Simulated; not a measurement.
# Ag5Eu, PBE +U with spin-orbit coupling: a self-consistent calculation at fixed positions

Program: an electronic-structure code (development build), plane waves with its own PAW datasets. The cell is a known structure type with other elements put in, then strained and with its atoms displaced. It was generated, and needn't be a real material.

## Input

Lengths are in Å, energies in eV and positions fractional. Keys for the starting density, mixing and convergence are left out.

```yaml
crystal:
  lattice:
    - [-0.026048, 4.113751, 4.141279]
    - [4.136073, -0.028534, 4.143765]
    - [4.14439, 4.124554, -0.036851]
  atoms:
    - { symbol: Ag, position: [0.288132, 0.231151, 0.196315] }
    - { symbol: Ag, position: [0.599261, 0.599553, 0.627271] }
    - { symbol: Ag, position: [0.123772, 0.609393, 0.663702] }
    - { symbol: Ag, position: [0.601854, 0.631772, 0.1258] }
    - { symbol: Ag, position: [0.667712, 0.092071, 0.624261] }
    - { symbol: Eu, position: [0.954259, 0.05497, 0.96315] }
kpoints:
  mp_grid: { grid: [4, 4, 4], shift: [0.5, 0.0, 0.5] }
magnetization:
  noncollinear: true
  spin_orbit: true
scf:
  occupations: { method: fermi_dirac }
hamiltonian:
  pseudopotentials: { kind: paw_fr }
  xc: pbe
  hubbard:
    projectors: all-electron-ortho-atomic
    sites: [{ species: Eu, l: f, u_eff: 7.64 }]
basis:
  ecutwfc: 420
```

## Result

- Free energy: -46733.6457 eV per cell, -7788.9409 eV per atom (its zero depends on the PAW datasets)
- Energy extrapolated to zero smearing: -46733.5905 eV per cell
- Valence electrons: 112
- k-points at the start of the run: 32
- Spin: spinor wavefunctions, with every site's spin moment under 0.01 μB

Electrons near each atom are the smooth valence density's integral over a sphere (radii in Å: Ag 1.40, Eu 1.40). The spheres may overlap, only waves up to 11 Å⁻¹ are summed, and the values aren't ionic charges.

| Atom | Electrons |
|---|---|
| Ag 1 | 17.86 |
| Ag 2 | 18.02 |
| Ag 3 | 18.02 |
| Ag 4 | 17.97 |
| Ag 5 | 18.01 |
| Eu 6 | 14.43 |

Eigenvalues of the Hubbard occupation matrices (spin and orbital together):

- Eu 6 4f: 0.01 0.01 0.01 0.01 0.01 0.01 0.01 0.01 1.00 1.00 1.00 1.00 1.00 1.00

Long-wave Fourier components of the smooth valence density, as its integral over the cell times exp(-iG·r), in electrons:

| h k l | d, Å | Re | Im |
|---|---|---|---|
| 0 0 1 | 4.812 | -1.68 | 12.9 |
| 0 1 0 | 4.800 | -8.79 | 2.27 |
| 1 0 0 | 4.796 | -13.8 | 9.72 |
| 1 1 1 | 4.756 | -18.2 | -0.58 |
| 1 1 0 | 4.161 | 2.53 | 1.89 |
| 0 1 1 | 4.153 | -4.27 | -8.09 |
| 1 0 1 | 4.133 | -5.13 | 4.59 |
| 1 0 -1 | 2.952 | 19.6 | -12.4 |
| 0 1 -1 | 2.946 | 19.3 | -3.48 |
| 1 -1 0 | 2.936 | 20.2 | 10.2 |
| 1 2 1 | 2.927 | 22.2 | -4.73 |
| 1 1 2 | 2.923 | 18.6 | 0.16 |
| 2 1 1 | 2.918 | 21.0 | -1.19 |
| 1 1 -1 | 2.518 | 18.5 | -26.9 |

A later search on this cell and these settings reached a lower state, so the state above isn't the ground state.
